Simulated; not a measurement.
# Bi4La2Au2, a composed functional: a self-consistent calculation at fixed positions

Program: an electronic-structure code (development build), plane waves with its own PAW datasets. The cell is a known structure type with other elements put in, at an estimated volume, with no exact symmetry. It was generated, and needn't be a real material.

## Input

Lengths are in Å, energies in eV and positions fractional. Keys for the starting density, mixing and convergence are left out.

```yaml
crystal:
  lattice:
    - [4.5817355, -0.01865372, -0.02105843]
    - [-0.01865372, 4.53814263, 0.05620619]
    - [-0.04525857, 0.12080216, 9.4965903]
  atoms:
    - { symbol: Bi, position: [0.259826, 0.249811, 0.831621] }
    - { symbol: Bi, position: [0.769027, 0.761842, 0.176867] }
    - { symbol: La, position: [0.752206, 0.756406, 0.763041] }
    - { symbol: La, position: [0.240936, 0.255992, 0.232471] }
    - { symbol: Bi, position: [0.743277, 0.249679, 0.481443] }
    - { symbol: Bi, position: [0.25242, 0.750365, 0.502678] }
    - { symbol: Au, position: [0.728378, 0.24993, 0.015029] }
    - { symbol: Au, position: [0.223259, 0.773386, 0.994331] }
kpoints:
  mp_grid: { grid: [4, 4, 2], shift: [0.5, 0.0, 0.0] }
magnetization:
  spin_polarized: false
scf:
  occupations: { method: fermi_dirac }
  lower_state_search: "off"
hamiltonian:
  pseudopotentials: { kind: paw }
  xc:
    exchange: { pbe: { weight: 1.0, kappa: 0.466, mu: 0.2503 } }
    correlation: lyp
basis:
  ecutwfc: 420
```

## Result

- Free energy: -88470.4405 eV per cell, -11058.8051 eV per atom (its zero depends on the PAW datasets)
- Energy extrapolated to zero smearing: -88470.3938 eV per cell
- Valence electrons: 120
- k-points at the start of the run: 16
- Spin: not polarised

Electrons near each atom are the smooth valence density's integral over a sphere (radii in Å: Bi 1.40, La 1.40, Au 1.40). The spheres may overlap, only waves up to 11 Å⁻¹ are summed, and the values aren't ionic charges.

| Atom | Electrons |
|---|---|
| Bi 1 | 13.13 |
| Bi 2 | 13.14 |
| La 3 | 8.31 |
| La 4 | 8.37 |
| Bi 5 | 12.99 |
| Bi 6 | 12.98 |
| Au 7 | 18.11 |
| Au 8 | 18.12 |

Long-wave Fourier components of the smooth valence density, as its integral over the cell times exp(-iG·r), in electrons:

| h k l | d, Å | Re | Im |
|---|---|---|---|
| 0 0 1 | 9.494 | 23.1 | -2.77 |
| 0 0 2 | 4.747 | 26.4 | 0.70 |
| 1 0 0 | 4.582 | 0.97 | -0.02 |
| 0 1 0 | 4.537 | 3.13 | -0.23 |
| 1 0 -1 | 4.141 | -7.97 | 1.03 |
| 0 1 1 | 4.134 | 5.26 | -0.98 |
| 1 0 1 | 4.111 | 10.7 | -2.21 |
| 0 1 -1 | 4.054 | -0.48 | -0.70 |
| 0 1 2 | 3.322 | 13.1 | -0.81 |
| 1 0 -2 | 3.312 | -14.3 | -0.22 |
| 1 0 2 | 3.281 | 12.7 | -2.05 |
| 0 1 -2 | 3.240 | -9.89 | -0.18 |
| 1 -1 0 | 3.237 | -15.4 | -6.18 |
| 1 1 0 | 3.211 | 16.1 | 4.49 |

This state isn't known to be the ground state.
